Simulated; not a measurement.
# Sc2Ge4, r2SCAN: a self-consistent calculation at fixed positions

Program: an electronic-structure code (development build), plane waves with its own PAW datasets. The cell is a known structure type with other elements put in, then strained and with its atoms displaced. It was generated, and needn't be a real material.

## Input

Lengths are in Å, energies in eV and positions fractional. Keys for the starting density, mixing and convergence are left out.

```yaml
crystal:
  lattice:
    - [3.778316, -0.023966, -0.006452]
    - [1.936281, -7.34095, -0.002631]
    - [0.006392, 0.0003, -3.691084]
  atoms:
    - { symbol: Sc, position: [0.117892, 0.798788, 0.734389] }
    - { symbol: Sc, position: [0.942454, 0.216143, 0.266326] }
    - { symbol: Ge, position: [0.662633, 0.503874, 0.754595] }
    - { symbol: Ge, position: [0.293823, 0.474443, 0.195397] }
    - { symbol: Ge, position: [0.46879, 0.13957, 0.746229] }
    - { symbol: Ge, position: [0.583864, 0.884229, 0.22252] }
kpoints:
  mp_grid: { grid: [5, 3, 5], shift: [0.5, 0.5, 0.5] }
magnetization:
  spin_polarized: false
scf:
  occupations: { method: cold, width: 0.1034 }
  lower_state_search: "off"
hamiltonian:
  pseudopotentials: { kind: paw }
  xc: r2scan
basis:
  ecutwfc: 500
```

## Result

- Free energy: -21494.9377 eV per cell, -3582.4896 eV per atom (its zero depends on the PAW datasets)
- Energy extrapolated to zero smearing: -21494.9395 eV per cell
- Valence electrons: 78
- k-points at the start of the run: 38
- Spin: not polarised

Electrons near each atom are the smooth valence density's integral over a sphere (radii in Å: Sc 1.40, Ge 1.40). The spheres may overlap, only waves up to 11 Å⁻¹ are summed, and the values aren't ionic charges.

| Atom | Electrons |
|---|---|
| Sc 1 | 9.71 |
| Sc 2 | 9.83 |
| Ge 3 | 13.34 |
| Ge 4 | 13.35 |
| Ge 5 | 13.23 |
| Ge 6 | 13.17 |

Long-wave Fourier components of the smooth valence density, as its integral over the cell times exp(-iG·r), in electrons:

| h k l | d, Å | Re | Im |
|---|---|---|---|
| 0 1 0 | 7.329 | -2.75 | -3.35 |
| 0 0 1 | 3.691 | 4.04 | 0.73 |
| 1 1 0 | 3.670 | -1.89 | 3.42 |
| 0 2 0 | 3.664 | 7.34 | 4.18 |
| 1 0 0 | 3.647 | -16.0 | -0.20 |
| 0 1 -1 | 3.297 | -2.54 | 1.95 |
| 0 1 1 | 3.296 | -3.22 | -0.19 |
| 1 2 0 | 3.007 | -16.0 | 2.50 |
| 1 -1 0 | 2.970 | -1.82 | 1.91 |
| 1 1 1 | 2.607 | -0.26 | 9.49 |
| 0 2 -1 | 2.601 | -10.9 | 3.77 |
| 0 2 1 | 2.600 | 19.4 | 1.40 |
| 1 0 1 | 2.599 | -6.85 | -6.33 |
| 1 1 -1 | 2.598 | -2.97 | -4.42 |

This state isn't known to be the ground state.
